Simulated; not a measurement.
# Zr2Pd, r2SCANh: a self-consistent calculation at fixed positions

Program: an electronic-structure code (development build), plane waves with its own PAW datasets. The cell is strained, with displaced atoms. It was generated, and needn't be a real material.

## Input

Lengths are in Å, energies in eV and positions fractional. Keys for the starting density, mixing and convergence are left out.

```yaml
crystal:
  lattice:
    - [-0.000311, 3.315642, -0.001545]
    - [3.319981, -0.000311, 0.003376]
    - [1.654278, 1.660208, -5.463996]
  atoms:
    - { symbol: Zr, position: [0.407762, 0.342908, 0.3126], spin: 0.0 }
    - { symbol: Zr, position: [0.67607, 0.668916, 0.691875], spin: 0.0 }
    - { symbol: Pd, position: [0.9765, 0.011515, 0.002773], spin: 1.0 }
kpoints:
  mp_grid: { grid: [3, 3, 2], shift: [0, 0, 0] }
magnetization:
  spin_polarized: true
scf:
  occupations: { method: cold, width: 0.012 }
hamiltonian:
  pseudopotentials: { kind: paw }
  xc: r2scanh
basis:
  ecutwfc: 500
```

## Result

The hybrid ran on the mesh above. Its free energy and density were then corrected to a 6×6×4 mesh, by adding the change that an r2SCAN run showed between the two meshes.

- Free energy: -15376.1335 eV per cell, -5125.3778 eV per atom (its zero depends on the PAW datasets)
- Valence electrons: 42
- k-points at the start of the run: 10
- Spin: collinear
- Total spin moment of the cell: about -0.1 μB

Electrons near each atom are the smooth valence density's integral over a sphere (radii in Å: Zr 1.40, Pd 1.40). The spheres may overlap, only waves up to 11 Å⁻¹ are summed, and the values aren't ionic charges. The spin moments are the program's own, from other spheres that don't overlap.

| Atom | Electrons | Spin moment, μB |
|---|---|---|
| Zr 1 | 10.01 | 0.05 |
| Zr 2 | 9.99 | 0.05 |
| Pd 3 | 17.47 | 0.04 |

Long-wave Fourier components of the smooth valence density, as the integral over the cell of the density times exp(-iG·r), in electrons:

| h k l | d, Å | Re | Im |
|---|---|---|---|
| 0 0 1 | 5.465 | 8.60 | -0.17 |
| 0 1 0 | 3.179 | 5.71 | -0.65 |
| 0 1 1 | 3.175 | 4.68 | -0.71 |
| 1 0 1 | 3.174 | 6.75 | 3.14 |
| 1 0 0 | 3.172 | 4.06 | 3.98 |
| 0 0 2 | 2.732 | 3.28 | -0.17 |
| 0 1 -1 | 2.456 | 18.4 | -0.73 |
| 1 0 2 | 2.453 | 18.1 | -1.46 |
| 0 1 2 | 2.451 | 18.1 | -1.59 |
| 1 0 -1 | 2.451 | 17.6 | -0.47 |
| 1 -1 0 | 2.346 | 16.8 | 0.16 |
| 1 1 1 | 2.346 | 17.0 | -2.03 |
| 1 -1 1 | 2.158 | 4.36 | 2.56 |
| 1 1 0 | 2.156 | 6.21 | 1.24 |

This state isn't known to be the ground state. The atoms' spin moments are those before the correction to the finer mesh.
